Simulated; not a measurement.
# Na2Cd4O8, r2SCAN: a self-consistent calculation at fixed positions

Program: an electronic-structure code (development build), plane waves with its own PAW datasets. The cell is disordered. It was generated, and needn't be a real material.

## Input

Lengths are in Å, energies in eV and positions fractional. Keys for the starting density, mixing and convergence are left out.

```yaml
crystal:
  lattice:
    - [5.753847, 1.089458, 1.368218]
    - [0.316367, 6.104175, 0.460437]
    - [-0.773909, 0.362911, 5.804844]
  atoms:
    - { symbol: Na, position: [0.52963, 0.46618, 0.424488] }
    - { symbol: Na, position: [0.069277, 0.815681, 0.580012] }
    - { symbol: Cd, position: [0.380386, 0.083661, 0.724981] }
    - { symbol: Cd, position: [0.791794, 0.203049, 0.830921] }
    - { symbol: Cd, position: [0.618467, 0.659167, 0.93161] }
    - { symbol: Cd, position: [0.654251, 0.922519, 0.297551] }
    - { symbol: O, position: [0.073205, 0.402974, 0.662087] }
    - { symbol: O, position: [0.316026, 0.129355, 0.123031] }
    - { symbol: O, position: [0.895279, 0.403602, 0.160038] }
    - { symbol: O, position: [0.012453, 0.637651, 0.991001] }
    - { symbol: O, position: [0.084393, 0.540476, 0.293732] }
    - { symbol: O, position: [0.006041, 0.023465, 0.149045] }
    - { symbol: O, position: [0.173074, 0.23503, 0.396658] }
    - { symbol: O, position: [0.300157, 0.438544, 0.054603] }
kpoints:
  mp_grid: { grid: [3, 3, 3], shift: [0.5, 0.5, 0.5] }
magnetization:
  spin_polarized: false
scf:
  occupations: { method: fermi_dirac, width: 0.0334 }
  lower_state_search: "off"
hamiltonian:
  pseudopotentials: { kind: paw }
  xc: r2scan
basis:
  ecutwfc: 500
```

## Result

- Free energy: -40569.3712 eV per cell, -2897.8122 eV per atom (its zero depends on the PAW datasets)
- Energy extrapolated to zero smearing: -40569.3580 eV per cell
- Valence electrons: 146
- k-points at the start of the run: 14
- Spin: not polarised

Electrons near each atom are the smooth valence density's integral over a sphere (radii in Å: Na 1.40, Cd 1.40, O 0.95). The spheres may overlap, only waves up to 11 Å⁻¹ are summed, and the values aren't ionic charges.

| Atom | Electrons |
|---|---|
| Na 1 | 8.26 |
| Na 2 | 8.26 |
| Cd 3 | 18.69 |
| Cd 4 | 18.66 |
| Cd 5 | 18.67 |
| Cd 6 | 18.63 |
| O 7 | 5.42 |
| O 8 | 5.36 |
| O 9 | 5.34 |
| O 10 | 5.35 |
| O 11 | 5.28 |
| O 12 | 5.36 |
| O 13 | 5.34 |
| O 14 | 5.31 |

Long-wave Fourier components of the smooth valence density, as its integral over the cell times exp(-iG·r), in electrons:

| h k l | d, Å | Re | Im |
|---|---|---|---|
| 0 1 0 | 5.907 | 8.62 | -10.2 |
| 1 0 0 | 5.808 | -7.98 | 11.9 |
| 0 0 1 | 5.799 | 14.7 | 5.10 |
| 1 1 0 | 4.738 | -22.0 | -4.84 |
| 0 1 1 | 4.376 | 3.81 | 6.47 |
| 1 0 1 | 4.282 | 0.12 | 10.8 |
| 1 1 1 | 3.976 | 14.7 | -1.81 |
| 1 0 -1 | 3.946 | -3.59 | 19.5 |
| 0 1 -1 | 3.935 | -21.7 | -2.39 |
| 1 -1 0 | 3.725 | 1.12 | 6.01 |
| 1 1 -1 | 3.424 | -8.42 | -23.9 |
| 1 -1 -1 | 3.155 | -15.3 | 19.4 |
| 1 -1 1 | 3.114 | 19.9 | -6.18 |
| 0 2 0 | 2.953 | 7.91 | -13.8 |

This state isn't known to be the ground state.
